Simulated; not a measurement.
# WFeBa2O5, a composed functional: a self-consistent calculation at fixed positions

Program: an electronic-structure code (development build), plane waves with its own PAW datasets. The cell is a crystal's, with a point defect. It was generated, and needn't be a real material.

## Input

Lengths are in Å, energies in eV and positions fractional. Keys for the starting density, mixing and convergence are left out.

```yaml
crystal:
  lattice:
    - [-2.906183, 2.876415, 4.071189]
    - [2.866483, -2.895, 4.056234]
    - [2.900165, 2.888982, -4.084353]
  atoms:
    - { symbol: W, position: [0.013813, 0.015221, 0.013082] }
    - { symbol: Fe, position: [0.516193, 0.513817, 0.005263] }
    - { symbol: Ba, position: [0.757983, 0.230564, 0.48558] }
    - { symbol: Ba, position: [0.230535, 0.732009, 0.490072] }
    - { symbol: O, position: [0.209387, 0.204056, 0.466296] }
    - { symbol: O, position: [0.748804, 0.757709, 0.509545] }
    - { symbol: O, position: [0.751144, 0.230875, 0.987946] }
    - { symbol: O, position: [0.234563, 0.235467, 0.000628] }
    - { symbol: O, position: [0.755557, 0.763886, 0.988998] }
kpoints:
  mp_grid: { grid: [4, 4, 5], shift: [0.0, 0.0, 0.5] }
magnetization:
  spin_polarized: false
scf:
  occupations: { method: fermi_dirac }
  lower_state_search: "off"
hamiltonian:
  pseudopotentials: { kind: paw }
  xc: { exchange: r2scan, correlation: pbe }
basis:
  ecutwfc: 500
```

## Result

- Free energy: -29657.5693 eV per cell, -3295.2855 eV per atom (its zero depends on the PAW datasets)
- Energy extrapolated to zero smearing: -29657.5534 eV per cell
- Valence electrons: 80
- k-points at the start of the run: 42
- Spin: not polarised

Electrons near each atom are the smooth valence density's integral over a sphere (radii in Å: W 1.40, Fe 1.40, Ba 1.40, O 0.95). The spheres may overlap, only waves up to 11 Å⁻¹ are summed, and the values aren't ionic charges.

| Atom | Electrons |
|---|---|
| W 1 | 13.19 |
| Fe 2 | 15.45 |
| Ba 3 | 7.40 |
| Ba 4 | 7.40 |
| O 5 | 5.79 |
| O 6 | 5.72 |
| O 7 | 5.74 |
| O 8 | 5.79 |
| O 9 | 5.75 |

Long-wave Fourier components of the smooth valence density, as its integral over the cell times exp(-iG·r), in electrons:

| h k l | d, Å | Re | Im |
|---|---|---|---|
| 1 0 -1 | 4.725 | -2.95 | 6.24 |
| 0 1 -1 | 4.713 | -2.05 | -4.77 |
| 1 0 0 | 4.692 | -0.28 | 6.18 |
| 0 1 0 | 4.681 | 0.03 | -4.70 |
| 1 -1 0 | 4.081 | 27.3 | 1.87 |
| 0 0 1 | 4.073 | 17.1 | -2.05 |
| 1 1 -1 | 4.064 | 16.9 | -1.79 |
| 1 1 -2 | 2.891 | 11.4 | -2.29 |
| 2 0 -1 | 2.885 | 19.4 | -0.75 |
| 1 -1 -1 | 2.883 | 19.8 | 1.31 |
| 1 -1 1 | 2.883 | 19.7 | -1.05 |
| 0 2 -1 | 2.874 | 19.4 | -0.42 |
| 1 1 0 | 2.862 | 11.4 | -4.29 |
| 2 -1 -1 | 2.465 | -3.38 | -2.87 |

This state isn't known to be the ground state.
